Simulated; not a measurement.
# Cr8Te7, PBE +U: a self-consistent calculation at fixed positions

Program: an electronic-structure code (development build), plane waves with its own PAW datasets. The cell is a crystal's, with a point defect. It was generated, and needn't be a real material.

## Input

Lengths are in Å, energies in eV and positions fractional. Keys for the starting density, mixing and convergence are left out.

```yaml
crystal:
  lattice:
    - [5.725071, 3.364345, 0.074417]
    - [-3.73714, 6.590864, -0.122872]
    - [0.10395, -0.048547, 5.782167]
  atoms:
    - { symbol: Cr, position: [0.001001, 0.001335, 0.008246], spin: 3.0 }
    - { symbol: Cr, position: [0.990987, 0.496263, 0.004854], spin: 3.0 }
    - { symbol: Cr, position: [0.495685, 0.254947, 0.008016], spin: 3.0 }
    - { symbol: Cr, position: [0.503888, 0.747415, 0.004434], spin: 3.0 }
    - { symbol: Cr, position: [0.004755, 0.996948, 0.505808], spin: 3.0 }
    - { symbol: Cr, position: [0.98903, 0.499994, 0.504243], spin: 3.0 }
    - { symbol: Cr, position: [0.499611, 0.249141, 0.494555], spin: 3.0 }
    - { symbol: Cr, position: [0.501463, 0.751969, 0.498069], spin: 3.0 }
    - { symbol: Te, position: [0.169804, 0.253517, 0.252636] }
    - { symbol: Te, position: [0.171261, 0.748309, 0.246666] }
    - { symbol: Te, position: [0.669828, 0.00464, 0.2479] }
    - { symbol: Te, position: [0.669946, 0.492754, 0.250835] }
    - { symbol: Te, position: [0.332895, 0.495634, 0.743842] }
    - { symbol: Te, position: [0.827258, 0.250365, 0.749611] }
    - { symbol: Te, position: [0.838903, 0.750159, 0.748465] }
kpoints:
  mp_grid: { grid: [3, 3, 3], shift: [0.0, 0.0, 0.0] }
magnetization:
  spin_polarized: true
scf:
  occupations: { method: tetrahedron }
hamiltonian:
  pseudopotentials: { kind: paw }
  xc: pbe
  hubbard:
    sites: [{ species: Cr, l: d, u_eff: 1.99 }]
    projectors: all-electron-ortho-atomic
basis:
  ecutwfc: 420
```

## Result

- Free energy: -75867.7327 eV per cell, -5057.8488 eV per atom (its zero depends on the PAW datasets)
- Valence electrons: 224
- k-points at the start of the run: 14
- Spin: collinear

Electrons near each atom are the smooth valence density's integral over a sphere (radii in Å: Cr 1.40, Te 1.40). The spheres may overlap, only waves up to 11 Å⁻¹ are summed, and the values aren't ionic charges. The spin moments are the program's own, from other spheres that don't overlap.

| Atom | Electrons | Spin moment, μB |
|---|---|---|
| Cr 1 | 13.42 | -3.48 |
| Cr 2 | 13.58 | 3.25 |
| Cr 3 | 13.49 | 3.34 |
| Cr 4 | 13.41 | -3.49 |
| Cr 5 | 13.42 | 3.47 |
| Cr 6 | 13.62 | -3.23 |
| Cr 7 | 13.53 | -3.32 |
| Cr 8 | 13.36 | 3.54 |
| Te 9 | 14.49 | 0.00 |
| Te 10 | 14.47 | -0.01 |
| Te 11 | 14.49 | 0.00 |
| Te 12 | 14.55 | -0.01 |
| Te 13 | 14.45 | 0.00 |
| Te 14 | 14.47 | -0.01 |
| Te 15 | 14.49 | 0.00 |

Long-wave Fourier components of the smooth valence density, as its integral over the cell times exp(-iG·r), in electrons:

| h k l | d, Å | Re | Im |
|---|---|---|---|
| 0 1 0 | 7.573 | -15.3 | -1.64 |
| 1 0 0 | 6.638 | 6.85 | 13.3 |
| 0 0 1 | 5.779 | -0.54 | -15.4 |
| 1 1 0 | 5.032 | 6.91 | 10.8 |
| 1 -1 0 | 4.953 | 6.21 | 8.33 |
| 0 1 -1 | 4.668 | 1.09 | 12.0 |
| 0 1 1 | 4.523 | -1.14 | -12.2 |
| 1 0 1 | 4.409 | -10.4 | 7.73 |
| 1 0 -1 | 4.310 | 10.6 | -6.99 |
| 1 -1 1 | 3.834 | -8.97 | 6.84 |
| 1 1 -1 | 3.803 | 9.86 | -5.17 |
| 1 1 1 | 3.787 | -9.01 | 4.70 |
| 0 2 0 | 3.786 | -11.2 | 2.49 |
| 1 -1 -1 | 3.691 | 9.45 | -5.49 |

This state isn't known to be the ground state.
